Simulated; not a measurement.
# MnS2Rb, r2SCAN: a self-consistent calculation at fixed positions

Program: an electronic-structure code (development build), plane waves with its own PAW datasets. The cell is a known structure type with other elements put in, then strained and with its atoms displaced. It was generated, and needn't be a real material.

## Input

Lengths are in Å, energies in eV and positions fractional. Keys for the starting density, mixing and convergence are left out.

```yaml
crystal:
  lattice:
    - [1.983369, 3.420207, 0.000232]
    - [-1.974894, 3.415314, -0.01245]
    - [-1.953702, 1.123445, 7.459934]
  atoms:
    - { symbol: Mn, position: [0.493828, 0.009855, 0.51425] }
    - { symbol: S, position: [0.292091, 0.475098, 0.676302] }
    - { symbol: S, position: [0.717487, 0.498865, 0.344896] }
    - { symbol: Rb, position: [0.033111, 0.049693, 0.980129] }
kpoints:
  mp_grid: { grid: [5, 6, 3], shift: [0.0, 0.5, 0.5] }
magnetization:
  spin_polarized: false
scf:
  occupations: { method: gaussian, width: 0.0654 }
  lower_state_search: "off"
hamiltonian:
  pseudopotentials: { kind: paw }
  xc: r2scan
basis:
  ecutwfc: 500
```

## Result

- Free energy: -8994.4956 eV per cell, -2248.6239 eV per atom (its zero depends on the PAW datasets)
- Energy extrapolated to zero smearing: -8994.4865 eV per cell
- Valence electrons: 36
- k-points at the start of the run: 45
- Spin: not polarised

Electrons near each atom are the smooth valence density's integral over a sphere (radii in Å: Mn 1.40, S 1.32, Rb 1.40). The spheres may overlap, only waves up to 11 Å⁻¹ are summed, and the values aren't ionic charges.

| Atom | Electrons |
|---|---|
| Mn 1 | 14.10 |
| S 2 | 5.30 |
| S 3 | 5.20 |
| Rb 4 | 7.48 |

Long-wave Fourier components of the smooth valence density, as its integral over the cell times exp(-iG·r), in electrons:

| h k l | d, Å | Re | Im |
|---|---|---|---|
| 0 0 1 | 7.468 | -11.7 | 2.55 |
| 0 0 2 | 3.734 | 12.8 | -0.29 |
| 1 0 0 | 3.392 | -7.81 | -1.40 |
| 1 1 0 | 3.381 | -5.86 | -2.07 |
| 0 1 1 | 3.379 | -2.54 | 0.82 |
| 0 1 0 | 3.279 | 9.20 | -2.63 |
| 1 0 -1 | 3.275 | 10.7 | -0.27 |
| 1 1 1 | 3.266 | 9.38 | -2.94 |
| 1 0 1 | 2.929 | 19.0 | -1.33 |
| 1 1 -1 | 2.922 | 17.2 | -1.29 |
| 0 1 2 | 2.910 | 15.9 | -2.77 |
| 0 1 -1 | 2.729 | -4.59 | -1.49 |
| 1 0 -2 | 2.718 | -2.11 | -3.27 |
| 1 1 2 | 2.713 | -2.70 | 0.70 |

This state isn't known to be the ground state.
